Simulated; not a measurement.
# Na2Li6, PBE: a self-consistent calculation at fixed positions

Program: an electronic-structure code (development build), plane waves with its own PAW datasets. The cell is a known structure type with other elements put in, then strained and with its atoms displaced. It was generated, and needn't be a real material.

## Input

Lengths are in Å, energies in eV and positions fractional. Keys for the starting density, mixing and convergence are left out.

```yaml
crystal:
  lattice:
    - [4.618194, 0.063827, 0.030576]
    - [-2.253821, 3.852802, 0.119876]
    - [0.054043, 0.275859, 8.06659]
  atoms:
    - { symbol: Na, position: [0.346876, 0.661834, 0.248987] }
    - { symbol: Na, position: [0.702494, 0.286459, 0.75166] }
    - { symbol: Li, position: [0.022729, 0.003456, 0.254675] }
    - { symbol: Li, position: [0.983751, 0.006397, 0.778917] }
    - { symbol: Li, position: [0.275462, 0.61767, 0.616182] }
    - { symbol: Li, position: [0.669328, 0.350875, 0.085145] }
    - { symbol: Li, position: [0.298397, 0.639622, 0.89992] }
    - { symbol: Li, position: [0.630993, 0.32604, 0.393327] }
kpoints:
  mp_grid: { grid: [5, 5, 3], shift: [0.0, 0.5, 0.5] }
magnetization:
  spin_polarized: false
scf:
  occupations: { method: fermi_dirac }
  lower_state_search: "off"
hamiltonian:
  pseudopotentials: { kind: paw }
  xc: pbe
basis:
  ecutwfc: 420
```

## Result

- Free energy: -4197.9786 eV per cell, -524.7473 eV per atom (its zero depends on the PAW datasets)
- Energy extrapolated to zero smearing: -4197.9298 eV per cell
- Valence electrons: 36
- k-points at the start of the run: 38
- Spin: not polarised

Electrons near each atom are the smooth valence density's integral over a sphere (radii in Å: Na 1.40, Li 1.40). The spheres may overlap, only waves up to 11 Å⁻¹ are summed, and the values aren't ionic charges.

| Atom | Electrons |
|---|---|
| Na 1 | 8.48 |
| Na 2 | 8.51 |
| Li 3 | 2.60 |
| Li 4 | 2.66 |
| Li 5 | 2.64 |
| Li 6 | 2.63 |
| Li 7 | 2.69 |
| Li 8 | 2.62 |

Long-wave Fourier components of the smooth valence density, as its integral over the cell times exp(-iG·r), in electrons:

| h k l | d, Å | Re | Im |
|---|---|---|---|
| 0 0 1 | 8.052 | 0.95 | 0.30 |
| 0 0 2 | 4.026 | -16.5 | 1.06 |
| 1 0 0 | 4.015 | -5.52 | 0.17 |
| 1 -1 0 | 3.920 | -8.82 | 2.69 |
| 0 1 0 | 3.877 | -6.34 | -1.56 |
| 1 0 1 | 3.661 | -8.54 | 3.14 |
| 0 1 1 | 3.591 | 9.15 | 1.69 |
| 1 -1 -1 | 3.559 | -5.30 | 3.91 |
| 1 0 -1 | 3.529 | 8.92 | -2.36 |
| 1 -1 1 | 3.491 | 5.20 | -3.73 |
| 0 1 -1 | 3.403 | -9.02 | -1.31 |
| 1 0 2 | 2.910 | 1.23 | -0.32 |
| 0 1 2 | 2.893 | 0.88 | 1.47 |
| 1 -1 -2 | 2.844 | 3.71 | -3.91 |

This state isn't known to be the ground state.
